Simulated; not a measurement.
# SC, r2SCAN: a self-consistent calculation at fixed positions

Program: an electronic-structure code (development build), plane waves with its own PAW datasets. The cell is a known structure type with other elements put in, at an estimated volume. It was generated, and needn't be a real material.

## Input

Lengths are in Å, energies in eV and positions fractional. Keys for the starting density, mixing and convergence are left out.

```yaml
crystal:
  lattice:
    - [0.0, 2.364664, 2.364664]
    - [2.364664, 0.0, 2.364664]
    - [2.364664, 2.364664, 0.0]
  atoms:
    - { symbol: S, position: [0.5, 0.5, 0.5] }
    - { symbol: C, position: [0.0, 0.0, 0.0] }
kpoints:
  mp_grid: { grid: [7, 7, 7], shift: [0.0, 0.0, 0.0] }
magnetization:
  spin_polarized: false
scf:
  occupations: { method: cold, width: 0.0305 }
  lower_state_search: "off"
hamiltonian:
  pseudopotentials: { kind: paw }
  xc: r2scan
basis:
  ecutwfc: 500
```

## Result

- Free energy: -1152.7955 eV per cell, -576.3977 eV per atom (its zero depends on the PAW datasets)
- Energy extrapolated to zero smearing: -1152.7953 eV per cell
- Valence electrons: 10
- k-points at the start of the run: 20
- Spin: not polarised

Electrons near each atom are the smooth valence density's integral over a sphere (radii in Å: S 1.32, C 1.06). The spheres may overlap, only waves up to 11 Å⁻¹ are summed, and the values aren't ionic charges.

| Atom | Electrons |
|---|---|
| S 1 | 5.08 |
| C 2 | 3.19 |

Long-wave Fourier components of the smooth valence density, as the integral over the cell of the density times exp(-iG·r), in electrons:

| h k l | d, Å | Re | Im |
|---|---|---|---|
| 0 0 1 | 2.731 | -0.15 | 0.00 |
| 0 1 0 | 2.731 | -0.15 | 0.00 |
| 1 0 0 | 2.731 | -0.15 | 0.00 |
| 1 1 1 | 2.731 | -0.15 | 0.00 |
| 0 1 1 | 2.365 | 2.97 | 0.00 |
| 1 0 1 | 2.365 | 2.97 | 0.00 |
| 1 1 0 | 2.365 | 2.97 | 0.00 |
| 0 1 -1 | 1.672 | 0.79 | 0.00 |
| 1 0 -1 | 1.672 | 0.79 | 0.00 |
| 1 1 2 | 1.672 | 0.79 | 0.00 |
| 1 2 1 | 1.672 | 0.79 | 0.00 |
| 1 -1 0 | 1.672 | 0.79 | 0.00 |
| 2 1 1 | 1.672 | 0.79 | 0.00 |
| 0 1 2 | 1.426 | 0.37 | 0.00 |

This state isn't known to be the ground state.
